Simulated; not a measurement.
# Cd8Cl4O4, a composed functional: a self-consistent calculation at fixed positions

Program: an electronic-structure code (development build), plane waves with its own PAW datasets. The cell is disordered. It was generated, and needn't be a real material.

## Input

Lengths are in Å, energies in eV and positions fractional. Keys for the starting density, mixing and convergence are left out.

```yaml
crystal:
  lattice:
    - [6.756245, 0.559829, -0.822009]
    - [-1.24014, 7.507059, -0.357698]
    - [-0.312415, 0.073089, 6.677278]
  atoms:
    - { symbol: Cd, position: [0.040283, 0.506312, 0.095379] }
    - { symbol: Cd, position: [0.262375, 0.851319, 0.33319] }
    - { symbol: Cd, position: [0.750727, 0.099934, 0.561755] }
    - { symbol: Cd, position: [0.809906, 0.881819, 0.172072] }
    - { symbol: Cd, position: [0.660956, 0.432504, 0.306045] }
    - { symbol: Cd, position: [0.350102, 0.081114, 0.740729] }
    - { symbol: Cd, position: [0.437925, 0.651734, 0.968955] }
    - { symbol: Cd, position: [0.733371, 0.702639, 0.673624] }
    - { symbol: Cl, position: [0.071046, 0.143829, 0.047216] }
    - { symbol: Cl, position: [0.495614, 0.098387, 0.163176] }
    - { symbol: Cl, position: [0.094094, 0.837091, 0.913166] }
    - { symbol: Cl, position: [0.270447, 0.278136, 0.383768] }
    - { symbol: O, position: [0.759784, 0.240628, 0.923951] }
    - { symbol: O, position: [0.191412, 0.692485, 0.647681] }
    - { symbol: O, position: [0.341469, 0.328536, 0.016239] }
    - { symbol: O, position: [0.96337, 0.655327, 0.416488] }
kpoints:
  mp_grid: { grid: [3, 3, 3], shift: [0.5, 0.5, 0.0] }
magnetization:
  spin_polarized: false
scf:
  occupations: { method: fermi_dirac, width: 0.0314 }
  lower_state_search: "off"
hamiltonian:
  pseudopotentials: { kind: paw }
  xc:
    exchange: { pbe: { weight: 1.0, kappa: 1.247, mu: 0.244 } }
    correlation: pbesol
basis:
  ecutwfc: 420
```

## Result

- Free energy: -72959.0031 eV per cell, -4559.9377 eV per atom (its zero depends on the PAW datasets)
- Energy extrapolated to zero smearing: -72958.9864 eV per cell
- Valence electrons: 212
- k-points at the start of the run: 14
- Spin: not polarised

Electrons near each atom are the smooth valence density's integral over a sphere (radii in Å: Cd 1.40, Cl 1.28, O 0.95). The spheres may overlap, only waves up to 11 Å⁻¹ are summed, and the values aren't ionic charges.

| Atom | Electrons |
|---|---|
| Cd 1 | 18.48 |
| Cd 2 | 18.54 |
| Cd 3 | 18.58 |
| Cd 4 | 18.56 |
| Cd 5 | 18.52 |
| Cd 6 | 18.46 |
| Cd 7 | 18.60 |
| Cd 8 | 18.57 |
| Cl 9 | 6.19 |
| Cl 10 | 6.21 |
| Cl 11 | 6.24 |
| Cl 12 | 6.19 |
| O 13 | 5.33 |
| O 14 | 5.34 |
| O 15 | 5.41 |
| O 16 | 5.37 |

Long-wave Fourier components of the smooth valence density, as its integral over the cell times exp(-iG·r), in electrons:

| h k l | d, Å | Re | Im |
|---|---|---|---|
| 0 1 0 | 7.589 | 7.65 | 23.3 |
| 1 0 0 | 6.713 | -7.68 | 8.96 |
| 0 0 1 | 6.587 | 11.7 | -18.4 |
| 1 -1 0 | 5.242 | -6.41 | -15.5 |
| 1 0 -1 | 5.155 | 1.29 | -5.84 |
| 0 1 -1 | 5.080 | -19.6 | -12.6 |
| 0 1 1 | 4.875 | -17.4 | 18.4 |
| 1 1 0 | 4.839 | -2.75 | 4.92 |
| 1 0 1 | 4.350 | 6.21 | -33.0 |
| 1 -1 -1 | 4.324 | 14.2 | 14.4 |
| 1 1 -1 | 4.207 | -12.0 | 13.1 |
| 1 -1 1 | 3.911 | 2.92 | 28.6 |
| 0 2 0 | 3.795 | -2.09 | -17.8 |
| 1 1 1 | 3.651 | 2.92 | -14.7 |

This state isn't known to be the ground state.
